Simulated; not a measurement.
# F9La3, PBE: a self-consistent calculation at fixed positions

Program: an electronic-structure code (development build), plane waves with its own PAW datasets. The cell is a slab in vacuum. It was generated, and needn't be a real material.

## Input

Lengths are in Å, energies in eV and positions fractional. Keys for the starting density, mixing and convergence are left out.

```yaml
crystal:
  lattice:
    - [4.272673, 0.0, 0.0]
    - [-0.734442, 4.032043, 0.0]
    - [0.0, 0.0, 18.60425]
  atoms:
    - { symbol: F, position: [0.871421, 0.382314, 0.037674] }
    - { symbol: F, position: [0.381648, 0.885235, 0.191788] }
    - { symbol: F, position: [0.877028, 0.400292, 0.346735] }
    - { symbol: F, position: [0.379817, 0.868837, 0.035618] }
    - { symbol: F, position: [0.87712, 0.387446, 0.192295] }
    - { symbol: F, position: [0.37355, 0.890016, 0.341845] }
    - { symbol: La, position: [0.388696, 0.384, 0.115407] }
    - { symbol: La, position: [0.876334, 0.900367, 0.268947] }
    - { symbol: La, position: [0.387261, 0.401091, 0.421121] }
    - { symbol: F, position: [0.868179, 0.876077, 0.117237] }
    - { symbol: F, position: [0.381307, 0.405498, 0.268091] }
    - { symbol: F, position: [0.871469, 0.904897, 0.421195] }
kpoints:
  mp_grid: { grid: [4, 5, 1], shift: [0.5, 0.5, 0.0] }
magnetization:
  spin_polarized: false
scf:
  occupations: { method: fermi_dirac }
  lower_state_search: "off"
hamiltonian:
  pseudopotentials: { kind: paw }
  xc: pbe
basis:
  ecutwfc: 420
```

## Result

- Free energy: -26041.5637 eV per cell, -2170.1303 eV per atom (its zero depends on the PAW datasets)
- Energy extrapolated to zero smearing: -26041.4292 eV per cell
- Valence electrons: 96
- k-points at the start of the run: 10
- Spin: not polarised

Electrons near each atom are the smooth valence density's integral over a sphere (radii in Å: F 0.96, La 1.40). The spheres may overlap, only waves up to 11 Å⁻¹ are summed, and the values aren't ionic charges.

| Atom | Electrons |
|---|---|
| F 1 | 6.55 |
| F 2 | 6.74 |
| F 3 | 6.74 |
| F 4 | 6.58 |
| F 5 | 6.74 |
| F 6 | 6.73 |
| La 7 | 8.03 |
| La 8 | 8.07 |
| La 9 | 8.07 |
| F 10 | 6.65 |
| F 11 | 6.70 |
| F 12 | 6.67 |

Long-wave Fourier components of the smooth valence density, as its integral over the cell times exp(-iG·r), in electrons:

| h k l | d, Å | Re | Im |
|---|---|---|---|
| 0 0 1 | 18.604 | 6.64 | -65.3 |
| 0 0 2 | 9.302 | -8.29 | -1.28 |
| 0 0 3 | 6.201 | 6.85 | -17.9 |
| 0 0 4 | 4.651 | -6.34 | -2.94 |
| 1 0 0 | 4.204 | -1.22 | 1.59 |
| 1 0 1 | 4.100 | 0.32 | 0.92 |
| 1 0 -1 | 4.100 | -1.40 | -0.59 |
| 0 1 0 | 4.032 | -0.51 | 1.36 |
| 0 1 1 | 3.941 | 0.32 | 1.00 |
| 0 1 -1 | 3.941 | -1.19 | 0.08 |
| 1 0 2 | 3.831 | 1.03 | 1.37 |
| 1 0 -2 | 3.831 | -0.05 | 0.76 |
| 0 0 5 | 3.721 | 7.29 | -7.12 |
| 0 1 2 | 3.700 | 1.12 | 0.54 |

This state isn't known to be the ground state.
